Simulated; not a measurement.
# Pt3Sm3In3, PBE: a self-consistent calculation at fixed positions

Program: an electronic-structure code (development build), plane waves with its own PAW datasets. The cell is a known structure type with other elements put in, then strained and with its atoms displaced. It was generated, and needn't be a real material.

## Input

Lengths are in Å, energies in eV and positions fractional. Keys for the starting density, mixing and convergence are left out.

```yaml
crystal:
  lattice:
    - [7.768276, -0.20764, -0.243301]
    - [-4.06396, 6.626272, -0.023089]
    - [-0.121827, -0.083687, 3.778355]
  atoms:
    - { symbol: Pt, position: [0.312483, 0.635531, 0.003575] }
    - { symbol: Pt, position: [0.629011, 0.297344, 0.939655] }
    - { symbol: Sm, position: [0.625125, 0.983297, 0.500221], spin: 5.0 }
    - { symbol: Sm, position: [0.420703, 0.40637, 0.473976], spin: -5.0 }
    - { symbol: Sm, position: [0.996695, 0.55288, 0.488324], spin: 5.0 }
    - { symbol: Pt, position: [0.006719, 0.987763, 0.541559] }
    - { symbol: In, position: [0.254882, 0.971683, 0.989298] }
    - { symbol: In, position: [0.746997, 0.731748, 0.034309] }
    - { symbol: In, position: [0.989531, 0.290243, 0.925113] }
kpoints:
  mp_grid: { grid: [3, 3, 5], shift: [0.5, 0.0, 0.5] }
magnetization:
  spin_polarized: true
scf:
  occupations: { method: cold, width: 0.1776 }
hamiltonian:
  pseudopotentials: { kind: paw }
  xc: pbe
basis:
  ecutwfc: 420
```

## Result

- Free energy: -79100.7313 eV per cell, -8788.9701 eV per atom (its zero depends on the PAW datasets)
- Energy extrapolated to zero smearing: -79100.7178 eV per cell
- Valence electrons: 141
- k-points at the start of the run: 23
- Spin: collinear
- Total spin moment of the cell: about 5.8 μB

Electrons near each atom are the smooth valence density's integral over a sphere (radii in Å: Pt 1.40, Sm 1.40, In 1.40). The spheres may overlap, only waves up to 11 Å⁻¹ are summed, and the values aren't ionic charges. The spin moments are the program's own, from other spheres that don't overlap.

| Atom | Electrons | Spin moment, μB |
|---|---|---|
| Pt 1 | 17.18 | -0.02 |
| Pt 2 | 17.11 | -0.01 |
| Sm 3 | 13.87 | 5.48 |
| Sm 4 | 13.87 | -5.41 |
| Sm 5 | 13.98 | 5.39 |
| Pt 6 | 17.10 | 0.01 |
| In 7 | 11.67 | 0.00 |
| In 8 | 11.68 | 0.00 |
| In 9 | 11.89 | 0.01 |

Long-wave Fourier components of the smooth valence density, as its integral over the cell times exp(-iG·r), in electrons:

| h k l | d, Å | Re | Im |
|---|---|---|---|
| 1 -1 0 | 6.829 | -1.51 | 1.80 |
| 0 1 0 | 6.510 | -2.99 | -1.46 |
| 1 0 0 | 6.498 | 1.60 | 0.30 |
| 1 -2 0 | 3.881 | 19.8 | -8.65 |
| 2 -1 0 | 3.874 | 6.38 | 2.94 |
| 0 0 1 | 3.770 | 6.82 | 8.21 |
| 1 1 0 | 3.698 | 14.2 | 10.6 |
| 2 -2 0 | 3.415 | 7.02 | -10.3 |
| 1 0 -1 | 3.377 | -9.39 | -9.33 |
| 1 -1 -1 | 3.347 | -13.5 | 0.18 |
| 0 1 -1 | 3.331 | -18.8 | -2.78 |
| 1 -1 1 | 3.255 | -11.5 | -5.58 |
| 0 2 0 | 3.255 | 13.2 | 6.50 |
| 2 0 0 | 3.249 | 9.13 | -4.28 |

This state isn't known to be the ground state. An open f shell has many self-consistent states, and a run often ends in a higher one.
